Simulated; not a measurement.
# Sr4Cd4DyZn5, a composed functional +U: a self-consistent calculation at fixed positions

Program: an electronic-structure code (development build), plane waves with its own PAW datasets. The cell is a stack of two films. It was generated, and needn't be a real material.

## Input

Lengths are in Å, energies in eV and positions fractional. Keys for the starting density, mixing and convergence are left out.

```yaml
crystal:
  lattice:
    - [3.97456, 0.005682, 0.004692]
    - [-0.00767, -5.427689, -0.014244]
    - [0.019412, 0.043656, 16.558887]
  atoms:
    - { symbol: Sr, position: [0.063816, 0.782251, 0.070557] }
    - { symbol: Sr, position: [0.06611, 0.315983, 0.274263] }
    - { symbol: Sr, position: [0.067843, 0.808217, 0.425219] }
    - { symbol: Sr, position: [0.022232, 0.307988, 0.581166] }
    - { symbol: Cd, position: [0.613807, 0.291443, 0.097131] }
    - { symbol: Cd, position: [0.580902, 0.892765, 0.237403] }
    - { symbol: Cd, position: [0.579639, 0.328245, 0.401928] }
    - { symbol: Cd, position: [0.557296, 0.852302, 0.596837] }
    - { symbol: Dy, position: [0.3932, 0.583415, 0.733421] }
    - { symbol: Zn, position: [0.86284, 0.300285, 0.876548] }
    - { symbol: Zn, position: [0.976782, 0.836307, 0.880411] }
    - { symbol: Zn, position: [0.997978, 0.076125, 0.724302] }
    - { symbol: Zn, position: [0.304245, 0.086222, 0.826186] }
    - { symbol: Zn, position: [0.456661, 0.57898, 0.914226] }
kpoints:
  mp_grid: { grid: [5, 4, 1], shift: [0.0, 0.0, 0.0] }
magnetization:
  spin_polarized: false
scf:
  occupations: { method: fermi_dirac }
hamiltonian:
  pseudopotentials: { kind: paw }
  xc:
    exchange: { pbe: { weight: 1.0, kappa: 0.639, mu: 0.1725 } }
    correlation: { pbe: { weight: 1.0, beta: 0.0306 } }
  hubbard:
    projectors: all-electron-ortho-atomic
    sites: [{ species: Dy, l: f, u_eff: 2.9 }]
basis:
  ecutwfc: 420
```

## Result

- Free energy: -74139.9551 eV per cell, -5295.7111 eV per atom (its zero depends on the PAW datasets)
- Energy extrapolated to zero smearing: -74139.8152 eV per cell
- Valence electrons: 200
- k-points at the start of the run: 11
- Spin: not polarised

Electrons near each atom are the smooth valence density's integral over a sphere (radii in Å: Sr 1.40, Cd 1.40, Dy 1.40, Zn 1.40). The spheres may overlap, only waves up to 11 Å⁻¹ are summed, and the values aren't ionic charges.

| Atom | Electrons |
|---|---|
| Sr 1 | 8.06 |
| Sr 2 | 8.16 |
| Sr 3 | 8.05 |
| Sr 4 | 8.17 |
| Cd 5 | 18.72 |
| Cd 6 | 18.77 |
| Cd 7 | 18.88 |
| Cd 8 | 18.85 |
| Dy 9 | 17.99 |
| Zn 10 | 11.43 |
| Zn 11 | 11.62 |
| Zn 12 | 11.54 |
| Zn 13 | 11.95 |
| Zn 14 | 11.37 |

Eigenvalues of the Hubbard occupation matrices (for one spin):

- Dy 9 4f: 0.00 0.01 0.95 0.98 0.99 0.99 1.00

Long-wave Fourier components of the smooth valence density, as its integral over the cell times exp(-iG·r), in electrons:

| h k l | d, Å | Re | Im |
|---|---|---|---|
| 0 0 1 | 16.559 | 4.42 | 19.7 |
| 0 0 2 | 8.279 | -21.5 | 9.40 |
| 0 0 3 | 5.520 | -10.6 | -0.59 |
| 0 1 0 | 5.428 | 6.63 | -4.84 |
| 0 1 -1 | 5.166 | 8.23 | -2.28 |
| 0 1 1 | 5.150 | -17.9 | -4.18 |
| 0 1 -2 | 4.550 | -24.4 | 8.11 |
| 0 1 2 | 4.528 | -3.29 | -14.6 |
| 0 0 4 | 4.140 | -28.9 | -2.27 |
| 1 0 0 | 3.974 | -30.3 | 10.7 |
| 0 1 -3 | 3.880 | 18.2 | -16.1 |
| 1 0 1 | 3.867 | 31.1 | 14.1 |
| 1 0 -1 | 3.863 | -14.6 | -13.5 |
| 0 1 3 | 3.860 | -40.8 | 26.3 |

This state isn't known to be the ground state.
